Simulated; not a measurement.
# Mo2InO8Rb, r2SCAN: a self-consistent calculation at fixed positions

Program: an electronic-structure code (development build), plane waves with its own PAW datasets. The cell matches entry 1524298 of the Crystallography Open Database, at 1.030 times its volume per atom.

## Input

Lengths are in Å, energies in eV and positions fractional. Keys for the starting density, mixing and convergence are left out.

```yaml
crystal:
  lattice:
    - [5.874635, 0.0, 0.0]
    - [-2.937317, 5.087583, 0.0]
    - [0.0, 0.0, 7.698529]
  atoms:
    - { symbol: Mo, position: [0.3333, 0.6667, 0.24013] }
    - { symbol: Mo, position: [0.6667, 0.3333, 0.75987] }
    - { symbol: In, position: [0.0, 0.0, 0.0] }
    - { symbol: O, position: [0.3333, 0.6667, 0.4935] }
    - { symbol: O, position: [0.6667, 0.3333, 0.5065] }
    - { symbol: Rb, position: [0.0, 0.0, 0.5] }
    - { symbol: O, position: [0.151, 0.302, 0.1738] }
    - { symbol: O, position: [0.698, 0.849, 0.1738] }
    - { symbol: O, position: [0.151, 0.849, 0.1738] }
    - { symbol: O, position: [0.302, 0.151, 0.8262] }
    - { symbol: O, position: [0.849, 0.698, 0.8262] }
    - { symbol: O, position: [0.849, 0.151, 0.8262] }
kpoints:
  mp_grid: { grid: [4, 4, 3], shift: [0.0, 0.0, 0.5] }
magnetization:
  spin_polarized: false
scf:
  occupations: { method: fermi_dirac }
  lower_state_search: "off"
hamiltonian:
  pseudopotentials: { kind: paw }
  xc: r2scan
basis:
  ecutwfc: 500
```

## Result

- Free energy: -23373.7933 eV per cell, -1947.8161 eV per atom (its zero depends on the PAW datasets)
- Energy extrapolated to zero smearing: -23373.7933 eV per cell
- Valence electrons: 98
- k-points at the start of the run: 17
- Spin: not polarised

Electrons near each atom are the smooth valence density's integral over a sphere (radii in Å: Mo 1.40, In 1.40, O 0.95, Rb 1.40). The spheres may overlap, only waves up to 11 Å⁻¹ are summed, and the values aren't ionic charges.

| Atom | Electrons |
|---|---|
| Mo 1 | 12.89 |
| Mo 2 | 12.89 |
| In 3 | 12.04 |
| O 4 | 5.48 |
| O 5 | 5.48 |
| Rb 6 | 7.47 |
| O 7 | 5.68 |
| O 8 | 5.68 |
| O 9 | 5.68 |
| O 10 | 5.68 |
| O 11 | 5.68 |
| O 12 | 5.68 |

Long-wave Fourier components of the smooth valence density, as its integral over the cell times exp(-iG·r), in electrons:

| h k l | d, Å | Re | Im |
|---|---|---|---|
| 0 0 1 | 7.699 | 9.69 | 0.00 |
| 1 0 0 | 5.088 | 9.90 | 0.00 |
| 0 1 0 | 5.088 | 9.90 | 0.00 |
| 1 -1 0 | 5.088 | 9.89 | 0.00 |
| 1 0 1 | 4.245 | -11.2 | 0.00 |
| 1 0 -1 | 4.245 | 35.8 | 0.00 |
| 0 1 1 | 4.245 | 35.8 | 0.00 |
| 0 1 -1 | 4.245 | -11.2 | 0.00 |
| 1 -1 1 | 4.245 | 35.8 | 0.00 |
| 1 -1 -1 | 4.245 | -11.2 | 0.00 |
| 0 0 2 | 3.849 | -11.3 | 0.00 |
| 0 1 2 | 3.070 | 16.5 | 0.00 |
| 0 1 -2 | 3.070 | 4.53 | 0.00 |
| 1 0 2 | 3.070 | 4.53 | 0.00 |

This state isn't known to be the ground state.
